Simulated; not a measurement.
# YbGeAu, r2SCAN: a self-consistent calculation at fixed positions

Program: an electronic-structure code (development build), plane waves with its own PAW datasets. The cell is a known structure type with other elements put in, at an estimated volume. It was generated, and needn't be a real material.

## Input

Lengths are in Å, energies in eV and positions fractional. Keys for the starting density, mixing and convergence are left out.

```yaml
crystal:
  lattice:
    - [4.204069, 0.0, 0.0]
    - [-2.102034, 3.640834, 0.0]
    - [0.0, 0.0, 3.980587]
  atoms:
    - { symbol: Yb, position: [0.0, 0.0, 0.0] }
    - { symbol: Ge, position: [0.3333, 0.6667, 0.5] }
    - { symbol: Au, position: [0.6667, 0.3333, 0.5] }
kpoints:
  mp_grid: { grid: [5, 5, 5], shift: [0.0, 0.0, 0.0] }
magnetization:
  spin_polarized: false
scf:
  occupations: { method: gaussian, width: 0.1807 }
  lower_state_search: "off"
hamiltonian:
  pseudopotentials: { kind: paw }
  xc: r2scan
basis:
  ecutwfc: 500
```

## Result

- Free energy: -31274.4585 eV per cell, -10424.8195 eV per atom (its zero depends on the PAW datasets)
- Energy extrapolated to zero smearing: -31274.4373 eV per cell
- Valence electrons: 57
- k-points at the start of the run: 27
- Spin: not polarised

Electrons near each atom are the smooth valence density's integral over a sphere (radii in Å: Yb 1.40, Ge 1.40, Au 1.40). The spheres may overlap, only waves up to 11 Å⁻¹ are summed, and the values aren't ionic charges.

| Atom | Electrons |
|---|---|
| Yb 1 | 22.07 |
| Ge 2 | 13.40 |
| Au 3 | 18.21 |

Long-wave Fourier components of the smooth valence density, as its integral over the cell times exp(-iG·r), in electrons:

| h k l | d, Å | Re | Im |
|---|---|---|---|
| 0 0 1 | 3.981 | -6.52 | 0.00 |
| 1 0 0 | 3.641 | 6.02 | 2.44 |
| 0 1 0 | 3.641 | 6.02 | -2.44 |
| 1 -1 0 | 3.641 | 6.01 | -2.44 |
| 0 1 1 | 2.687 | 25.1 | 1.27 |
| 0 1 -1 | 2.687 | 25.1 | 1.27 |
| 1 0 1 | 2.687 | 25.1 | -1.27 |
| 1 0 -1 | 2.687 | 25.1 | -1.27 |
| 1 -1 1 | 2.687 | 25.1 | 1.27 |
| 1 -1 -1 | 2.687 | 25.1 | 1.27 |
| 1 1 0 | 2.102 | 27.7 | 0.00 |
| 1 -2 0 | 2.102 | 27.7 | 0.00 |
| 2 -1 0 | 2.102 | 27.7 | 0.00 |
| 0 0 2 | 1.990 | 26.0 | 0.00 |

This state isn't known to be the ground state.
